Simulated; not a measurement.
# YCo2Si2, PBE: a self-consistent calculation at fixed positions

Program: an electronic-structure code (development build), plane waves with its own PAW datasets. The cell is a known structure type with other elements put in, then strained and with its atoms displaced. It was generated, and needn't be a real material.

## Input

Lengths are in Å, energies in eV and positions fractional. Keys for the starting density, mixing and convergence are left out.

```yaml
crystal:
  lattice:
    - [-0.02337, 3.938853, -0.024531]
    - [3.982465, -0.02337, 0.011197]
    - [1.965855, 1.987739, -4.928587]
  atoms:
    - { symbol: "Y", position: [0.01285, 0.008174, 0.989478] }
    - { symbol: Co, position: [0.755382, 0.253712, 0.493469] }
    - { symbol: Co, position: [0.216883, 0.755381, 0.507859] }
    - { symbol: Si, position: [0.385155, 0.38457, 0.250235] }
    - { symbol: Si, position: [0.619535, 0.627919, 0.754383] }
kpoints:
  mp_grid: { grid: [5, 5, 4], shift: [0.5, 0.0, 0.5] }
magnetization:
  spin_polarized: false
scf:
  occupations: { method: fermi_dirac }
  lower_state_search: "off"
hamiltonian:
  pseudopotentials: { kind: paw }
  xc: pbe
basis:
  ecutwfc: 420
```

## Result

- Free energy: -15376.5417 eV per cell, -3075.3083 eV per atom (its zero depends on the PAW datasets)
- Energy extrapolated to zero smearing: -15376.4889 eV per cell
- Valence electrons: 53
- k-points at the start of the run: 50
- Spin: not polarised

Electrons near each atom are the smooth valence density's integral over a sphere (radii in Å: Y 1.40, Co 1.39, Si 1.40). The spheres may overlap, only waves up to 11 Å⁻¹ are summed, and the values aren't ionic charges.

| Atom | Electrons |
|---|---|
| Y 1 | 8.90 |
| Co 2 | 16.92 |
| Co 3 | 16.93 |
| Si 4 | 3.72 |
| Si 5 | 3.76 |

Long-wave Fourier components of the smooth valence density, as its integral over the cell times exp(-iG·r), in electrons:

| h k l | d, Å | Re | Im |
|---|---|---|---|
| 0 0 1 | 4.922 | -22.1 | 0.66 |
| 0 1 0 | 3.699 | 4.11 | -0.23 |
| 0 1 1 | 3.684 | 2.63 | 0.27 |
| 1 0 1 | 3.672 | 2.01 | -0.20 |
| 1 0 0 | 3.641 | 7.21 | -0.19 |
| 1 -1 0 | 2.817 | -17.5 | -2.92 |
| 1 1 1 | 2.784 | -17.7 | -1.77 |
| 0 1 -1 | 2.539 | 5.92 | -0.54 |
| 1 0 2 | 2.536 | 5.74 | 0.22 |
| 0 1 2 | 2.526 | 7.17 | 0.20 |
| 1 0 -1 | 2.506 | 1.05 | -0.97 |
| 0 0 2 | 2.461 | 25.2 | 0.38 |
| 1 -1 1 | 2.458 | 26.2 | 2.64 |
| 1 -1 -1 | 2.432 | 25.7 | 2.26 |

This state isn't known to be the ground state.
